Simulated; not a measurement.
# Os4Lu2Si4, PBE: a self-consistent calculation at fixed positions

Program: an electronic-structure code (development build), plane waves with its own PAW datasets. The cell is strained, with displaced atoms. It was generated, and needn't be a real material.

## Input

Lengths are in Å, energies in eV and positions fractional. Keys for the starting density, mixing and convergence are left out.

```yaml
crystal:
  lattice:
    - [-2.030449, 6.186569, 4.752998]
    - [4.104411, 0.016824, -0.002995]
    - [2.064097, 2.100753, -4.788303]
  atoms:
    - { symbol: Os, position: [0.321061, 0.217747, 0.895599] }
    - { symbol: Os, position: [0.909546, 0.225812, 0.38004] }
    - { symbol: Os, position: [0.134819, 0.697018, 0.587946] }
    - { symbol: Os, position: [0.608217, 0.706603, 0.116597] }
    - { symbol: Lu, position: [0.978029, 0.02617, 0.966899] }
    - { symbol: Lu, position: [0.506501, 0.999956, 0.52041] }
    - { symbol: Si, position: [0.232657, 0.345751, 0.409975] }
    - { symbol: Si, position: [0.708573, 0.346718, 0.928358] }
    - { symbol: Si, position: [0.31673, 0.618243, 0.008031] }
    - { symbol: Si, position: [0.833593, 0.697579, 0.536971] }
kpoints:
  mp_grid: { grid: [3, 5, 4], shift: [0.0, 0.0, 0.0] }
magnetization:
  spin_polarized: false
scf:
  occupations: { method: fermi_dirac }
  lower_state_search: "off"
hamiltonian:
  pseudopotentials: { kind: paw }
  xc: pbe
basis:
  ecutwfc: 420
```

## Result

- Free energy: -77546.9834 eV per cell, -7754.6983 eV per atom (its zero depends on the PAW datasets)
- Energy extrapolated to zero smearing: -77546.8868 eV per cell
- Valence electrons: 130
- k-points at the start of the run: 31
- Spin: not polarised

Electrons near each atom are the smooth valence density's integral over a sphere (radii in Å: Os 1.40, Lu 1.40, Si 1.40). The spheres may overlap, only waves up to 11 Å⁻¹ are summed, and the values aren't ionic charges.

| Atom | Electrons |
|---|---|
| Os 1 | 15.47 |
| Os 2 | 15.31 |
| Os 3 | 15.35 |
| Os 4 | 15.09 |
| Lu 5 | 23.00 |
| Lu 6 | 22.89 |
| Si 7 | 3.98 |
| Si 8 | 3.73 |
| Si 9 | 5.40 |
| Si 10 | 4.58 |

Long-wave Fourier components of the smooth valence density, as its integral over the cell times exp(-iG·r), in electrons:

| h k l | d, Å | Re | Im |
|---|---|---|---|
| 1 0 0 | 7.579 | 3.94 | -3.18 |
| 0 0 1 | 5.072 | -0.60 | 4.51 |
| 1 0 -1 | 4.778 | -6.72 | -0.10 |
| 1 0 1 | 3.813 | 28.7 | 3.42 |
| 2 0 0 | 3.790 | 31.0 | 2.25 |
| 1 -1 -1 | 3.773 | 41.1 | 3.98 |
| 0 1 0 | 3.769 | 31.7 | -3.89 |
| 0 1 1 | 3.626 | 0.96 | 1.52 |
| 1 -1 0 | 3.602 | 3.06 | 12.1 |
| 2 0 -1 | 3.460 | -5.97 | 9.61 |
| 1 1 0 | 3.186 | -1.98 | -4.15 |
| 2 -1 -1 | 3.174 | -5.14 | -9.94 |
| 1 1 1 | 2.928 | 4.35 | -10.5 |
| 2 -1 0 | 2.904 | 3.71 | 10.1 |

This state isn't known to be the ground state.
